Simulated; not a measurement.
# F2Sr2P2, PBE: a self-consistent calculation at fixed positions

Program: an electronic-structure code (development build), plane waves with its own PAW datasets. The cell is a known structure type with other elements put in, then strained and with its atoms displaced. It was generated, and needn't be a real material.

## Input

Lengths are in Å, energies in eV and positions fractional. Keys for the starting density, mixing and convergence are left out.

```yaml
crystal:
  lattice:
    - [4.392393, 0.099064, -0.008264]
    - [0.099064, 4.412898, 0.063828]
    - [-0.013755, 0.106243, 7.139141]
  atoms:
    - { symbol: F, position: [0.757458, 0.349443, 0.480293] }
    - { symbol: F, position: [0.236232, 0.713226, 0.487729] }
    - { symbol: Sr, position: [0.116833, 0.335471, 0.167073] }
    - { symbol: Sr, position: [0.75223, 0.778796, 0.824155] }
    - { symbol: P, position: [0.242276, 0.24955, 0.701315] }
    - { symbol: P, position: [0.782376, 0.766624, 0.258002] }
kpoints:
  mp_grid: { grid: [4, 4, 3], shift: [0.5, 0.5, 0.5] }
magnetization:
  spin_polarized: false
scf:
  occupations: { method: fermi_dirac }
  lower_state_search: "off"
hamiltonian:
  pseudopotentials: { kind: paw }
  xc: pbe
basis:
  ecutwfc: 420
```

## Result

- Free energy: -10214.7133 eV per cell, -1702.4522 eV per atom (its zero depends on the PAW datasets)
- Energy extrapolated to zero smearing: -10214.5876 eV per cell
- Valence electrons: 44
- k-points at the start of the run: 24
- Spin: not polarised

Electrons near each atom are the smooth valence density's integral over a sphere (radii in Å: F 0.96, Sr 1.40, P 1.39). The spheres may overlap, only waves up to 11 Å⁻¹ are summed, and the values aren't ionic charges.

| Atom | Electrons |
|---|---|
| F 1 | 6.56 |
| F 2 | 6.55 |
| Sr 3 | 8.16 |
| Sr 4 | 8.00 |
| P 5 | 3.97 |
| P 6 | 4.20 |

Long-wave Fourier components of the smooth valence density, as its integral over the cell times exp(-iG·r), in electrons:

| h k l | d, Å | Re | Im |
|---|---|---|---|
| 0 0 1 | 7.137 | -7.03 | -1.38 |
| 0 1 0 | 4.408 | -6.96 | 1.83 |
| 1 0 0 | 4.389 | 6.60 | 2.14 |
| 0 1 1 | 3.801 | -0.73 | 3.55 |
| 1 0 -1 | 3.747 | 4.63 | 5.47 |
| 1 0 1 | 3.731 | -1.81 | -2.85 |
| 0 1 -1 | 3.702 | 8.13 | -4.00 |
| 0 0 2 | 3.568 | 1.03 | 0.81 |
| 1 1 0 | 3.183 | -3.52 | -1.78 |
| 1 -1 0 | 3.042 | -1.05 | 2.97 |
| 1 1 1 | 2.926 | -14.7 | 0.25 |
| 1 1 -1 | 2.888 | -11.3 | 2.48 |
| 1 -1 -1 | 2.823 | 9.16 | 0.61 |
| 0 1 2 | 2.814 | -10.7 | 1.66 |

This state isn't known to be the ground state.
